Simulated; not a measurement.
# NaO2Rh, r2SCAN: a self-consistent calculation at fixed positions

Program: an electronic-structure code (development build), plane waves with its own PAW datasets. The cell is strained, with displaced atoms. It was generated, and needn't be a real material.

## Input

Lengths are in Å, energies in eV and positions fractional. Keys for the starting density, mixing and convergence are left out.

```yaml
crystal:
  lattice:
    - [3.138922, 0.006866, 0.084182]
    - [-1.563515, 2.690325, -0.106968]
    - [0.136721, -1.92103, 5.207373]
  atoms:
    - { symbol: Na, position: [0.041789, 0.014109, 0.039065] }
    - { symbol: O, position: [0.219215, 0.402005, 0.667571] }
    - { symbol: O, position: [0.781728, 0.543279, 0.240616] }
    - { symbol: Rh, position: [0.483626, 0.956628, 0.526669] }
kpoints:
  mp_grid: { grid: [7, 7, 4], shift: [0.5, 0.5, 0.5] }
magnetization:
  spin_polarized: false
scf:
  occupations: { method: gaussian, width: 0.0863 }
  lower_state_search: "off"
hamiltonian:
  pseudopotentials: { kind: paw }
  xc: r2scan
basis:
  ecutwfc: 500
```

## Result

- Free energy: -9039.3219 eV per cell, -2259.8305 eV per atom (its zero depends on the PAW datasets)
- Energy extrapolated to zero smearing: -9039.3219 eV per cell
- Valence electrons: 38
- k-points at the start of the run: 98
- Spin: not polarised

Electrons near each atom are the smooth valence density's integral over a sphere (radii in Å: Na 1.40, O 0.95, Rh 1.40). The spheres may overlap, only waves up to 11 Å⁻¹ are summed, and the values aren't ionic charges.

| Atom | Electrons |
|---|---|
| Na 1 | 8.85 |
| O 2 | 5.80 |
| O 3 | 5.65 |
| Rh 4 | 16.64 |

Long-wave Fourier components of the smooth valence density, as the integral over the cell of the density times exp(-iG·r), in electrons:

| h k l | d, Å | Re | Im |
|---|---|---|---|
| 0 0 1 | 5.154 | -8.65 | -0.38 |
| 1 0 0 | 2.686 | -1.84 | -2.62 |
| 0 1 -1 | 2.674 | -4.18 | -2.93 |
| 1 -1 0 | 2.630 | -1.20 | 0.13 |
| 1 -1 1 | 2.609 | 6.55 | -6.63 |
| 0 0 2 | 2.577 | 8.01 | -9.89 |
| 1 0 -1 | 2.545 | 7.40 | 4.65 |
| 0 1 0 | 2.504 | 7.88 | 0.68 |
| 0 1 -2 | 2.261 | 18.3 | 4.08 |
| 1 0 1 | 2.247 | 19.0 | -1.56 |
| 1 -1 -1 | 2.144 | 18.2 | -2.21 |
| 1 -1 2 | 2.110 | -0.80 | 0.66 |
| 1 0 -2 | 2.019 | 0.36 | -2.54 |
| 0 1 1 | 1.983 | 1.69 | -0.83 |

This state isn't known to be the ground state.
